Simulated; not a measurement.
# H, r2SCAN: a self-consistent calculation at fixed positions

Program: an electronic-structure code (development build), plane waves with its own PAW datasets. The system is an isolated atom, molecule or cluster in a periodic box.

## Input

Lengths are in Å, energies in eV and positions fractional. Keys for the starting density, mixing and convergence are left out.

```yaml
crystal:
  lattice:
    - [10.588409, 0.0, 0.0]
    - [0.0, 10.588409, 0.0]
    - [0.0, 0.0, 10.588409]
  atoms:
    - { symbol: H, position: [0.5, 0.5, 0.5], spin: 1.0 }
kpoints:
  mp_grid: { grid: [1, 1, 1], shift: [0.0, 0.0, 0.0] }
magnetization:
  spin_polarized: true
scf:
  occupations: { method: fermi_dirac, width: 0.0836 }
hamiltonian:
  pseudopotentials: { kind: paw }
  xc: r2scan
basis:
  ecutwfc: 500
```

## Result

- Free energy: -13.6101 eV per cell, -13.6101 eV per atom (its zero depends on the PAW datasets)
- Energy extrapolated to zero smearing: -13.6101 eV per cell
- Valence electrons: 1
- k-points at the start of the run: 1
- Spin: collinear
- Total spin moment of the cell: about 1.0 μB

Electrons near each atom are the smooth valence density's integral over a sphere (radii in Å: H 0.66). The spheres may overlap, only waves up to 11 Å⁻¹ are summed, and the values aren't ionic charges. The spin moments are the program's own, from other spheres that don't overlap.

| Atom | Electrons | Spin moment, μB |
|---|---|---|
| H 1 | 0.45 | 1.00 |

Long-wave Fourier components of the smooth valence density, as its integral over the cell times exp(-iG·r), in electrons:

| h k l | d, Å | Re | Im |
|---|---|---|---|
| 0 0 1 | 10.588 | -0.95 | 0.00 |
| 0 1 0 | 10.588 | -0.95 | 0.00 |
| 1 0 0 | 10.588 | -0.95 | 0.00 |
| 0 1 1 | 7.487 | 0.91 | 0.00 |
| 0 1 -1 | 7.487 | 0.91 | 0.00 |
| 1 0 1 | 7.487 | 0.91 | 0.00 |
| 1 0 -1 | 7.487 | 0.91 | 0.00 |
| 1 1 0 | 7.487 | 0.91 | 0.00 |
| 1 -1 0 | 7.487 | 0.91 | 0.00 |
| 1 1 1 | 6.113 | -0.86 | 0.00 |
| 1 1 -1 | 6.113 | -0.86 | 0.00 |
| 1 -1 1 | 6.113 | -0.86 | 0.00 |
| 1 -1 -1 | 6.113 | -0.86 | 0.00 |
| 0 0 2 | 5.294 | 0.82 | 0.00 |

This state isn't known to be the ground state.
